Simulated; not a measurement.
# Th2Pd4Ge4, a composed functional: a self-consistent calculation at fixed positions

Program: an electronic-structure code (development build), plane waves with its own PAW datasets. The cell is strained, with displaced atoms. It was generated, and needn't be a real material.

## Input

Lengths are in Å, energies in eV and positions fractional. Keys for the starting density, mixing and convergence are left out.

```yaml
crystal:
  lattice:
    - [-2.160265, 2.156277, 5.09906]
    - [4.329384, 0.001366, 0.003183]
    - [2.162998, 6.484145, -5.104409]
  atoms:
    - { symbol: Th, position: [0.017544, 0.027613, 0.000193] }
    - { symbol: Th, position: [0.490969, 0.978642, 0.50732] }
    - { symbol: Pd, position: [0.134845, 0.240498, 0.623034] }
    - { symbol: Pd, position: [0.606737, 0.250916, 0.13148] }
    - { symbol: Pd, position: [0.365434, 0.729417, 0.880484] }
    - { symbol: Pd, position: [0.876331, 0.709674, 0.376425] }
    - { symbol: Ge, position: [0.056281, 0.379023, 0.307654] }
    - { symbol: Ge, position: [0.558715, 0.356163, 0.804929] }
    - { symbol: Ge, position: [0.436848, 0.622554, 0.177799] }
    - { symbol: Ge, position: [0.936645, 0.644357, 0.690523] }
kpoints:
  mp_grid: { grid: [4, 5, 3], shift: [0.0, 0.5, 0.0] }
magnetization:
  spin_polarized: false
scf:
  occupations: { method: fermi_dirac }
  lower_state_search: "off"
hamiltonian:
  pseudopotentials: { kind: paw }
  xc: { exchange: { pbe: 0.57, b88: 0.43 }, correlation: lda }
basis:
  ecutwfc: 420
```

## Result

- Free energy: -72198.1139 eV per cell, -7219.8114 eV per atom (its zero depends on the PAW datasets)
- Energy extrapolated to zero smearing: -72198.0433 eV per cell
- Valence electrons: 152
- k-points at the start of the run: 31
- Spin: not polarised

Electrons near each atom are the smooth valence density's integral over a sphere (radii in Å: Th 1.40, Pd 1.40, Ge 1.40). The spheres may overlap, only waves up to 11 Å⁻¹ are summed, and the values aren't ionic charges.

| Atom | Electrons |
|---|---|
| Th 1 | 8.50 |
| Th 2 | 8.48 |
| Pd 3 | 17.57 |
| Pd 4 | 17.58 |
| Pd 5 | 17.61 |
| Pd 6 | 17.55 |
| Ge 7 | 13.29 |
| Ge 8 | 13.26 |
| Ge 9 | 13.40 |
| Ge 10 | 13.29 |

Long-wave Fourier components of the smooth valence density, as its integral over the cell times exp(-iG·r), in electrons:

| h k l | d, Å | Re | Im |
|---|---|---|---|
| 0 0 1 | 7.960 | 0.41 | 0.01 |
| 1 0 0 | 5.342 | -1.09 | -3.90 |
| 1 0 -1 | 5.102 | -45.9 | -2.74 |
| 0 1 0 | 3.988 | -22.5 | -0.70 |
| 1 -1 -1 | 3.983 | -16.4 | 0.31 |
| 0 0 2 | 3.980 | -19.6 | -2.43 |
| 1 0 1 | 3.977 | -19.0 | -2.18 |
| 0 1 1 | 3.804 | -0.64 | 3.07 |
| 1 -1 0 | 3.801 | 0.02 | -4.20 |
| 1 0 -2 | 3.692 | 1.27 | -7.28 |
| 0 1 -1 | 3.366 | 0.65 | -4.23 |
| 1 -1 -2 | 3.364 | 0.83 | 10.5 |
| 0 1 2 | 3.059 | -0.63 | -1.79 |
| 1 -1 1 | 3.057 | -0.10 | 6.57 |

This state isn't known to be the ground state.
